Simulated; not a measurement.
# La2Si4Al2, PBE: a self-consistent calculation at fixed positions

Program: an electronic-structure code (development build), plane waves with its own PAW datasets. The cell is strained, with displaced atoms. It was generated, and needn't be a real material.

## Input

Lengths are in Å, energies in eV and positions fractional. Keys for the starting density, mixing and convergence are left out.

```yaml
crystal:
  lattice:
    - [2.094605, 3.612263, -0.002889]
    - [-2.118515, 3.626068, -0.06125]
    - [0.159075, -0.100934, 11.659804]
  atoms:
    - { symbol: La, position: [0.958366, 0.99744, 0.162228] }
    - { symbol: La, position: [0.956751, 0.066169, 0.819934] }
    - { symbol: Si, position: [0.289071, 0.31112, 0.015694] }
    - { symbol: Si, position: [0.701185, 0.630292, 0.004126] }
    - { symbol: Si, position: [0.325285, 0.379321, 0.355873] }
    - { symbol: Si, position: [0.628237, 0.690476, 0.640117] }
    - { symbol: Al, position: [0.313354, 0.302541, 0.582609] }
    - { symbol: Al, position: [0.639391, 0.68352, 0.427149] }
kpoints:
  mp_grid: { grid: [5, 5, 2], shift: [0.5, 0.0, 0.5] }
magnetization:
  spin_polarized: false
scf:
  occupations: { method: cold, width: 0.0187 }
  lower_state_search: "off"
hamiltonian:
  pseudopotentials: { kind: paw }
  xc: pbe
basis:
  ecutwfc: 420
```

## Result

- Free energy: -16121.1919 eV per cell, -2015.1490 eV per atom (its zero depends on the PAW datasets)
- Energy extrapolated to zero smearing: -16121.1917 eV per cell
- Valence electrons: 44
- k-points at the start of the run: 25
- Spin: not polarised

Electrons near each atom are the smooth valence density's integral over a sphere (radii in Å: La 1.40, Si 1.40, Al 1.40). The spheres may overlap, only waves up to 11 Å⁻¹ are summed, and the values aren't ionic charges.

| Atom | Electrons |
|---|---|
| La 1 | 8.31 |
| La 2 | 8.23 |
| Si 3 | 3.66 |
| Si 4 | 3.66 |
| Si 5 | 3.35 |
| Si 6 | 3.49 |
| Al 7 | 2.13 |
| Al 8 | 2.15 |

Long-wave Fourier components of the smooth valence density, as the integral over the cell of the density times exp(-iG·r), in electrons:

| h k l | d, Å | Re | Im |
|---|---|---|---|
| 0 0 1 | 11.655 | 7.63 | 0.16 |
| 0 0 2 | 5.828 | -2.10 | -1.87 |
| 0 0 3 | 3.885 | -4.34 | -2.54 |
| 0 1 0 | 3.650 | 5.77 | -2.02 |
| 1 0 0 | 3.631 | 6.37 | 2.38 |
| 1 1 0 | 3.619 | 5.75 | 0.08 |
| 0 1 -1 | 3.516 | 4.12 | -1.94 |
| 1 0 1 | 3.481 | 4.17 | 1.56 |
| 1 1 -1 | 3.473 | 0.46 | -0.10 |
| 1 0 -1 | 3.452 | 7.26 | 1.42 |
| 0 1 1 | 3.451 | 4.94 | -1.01 |
| 1 1 1 | 3.439 | 7.65 | 0.31 |
| 0 1 -2 | 3.140 | -8.04 | 2.05 |
| 1 0 2 | 3.102 | -3.97 | -1.35 |

This state isn't known to be the ground state.
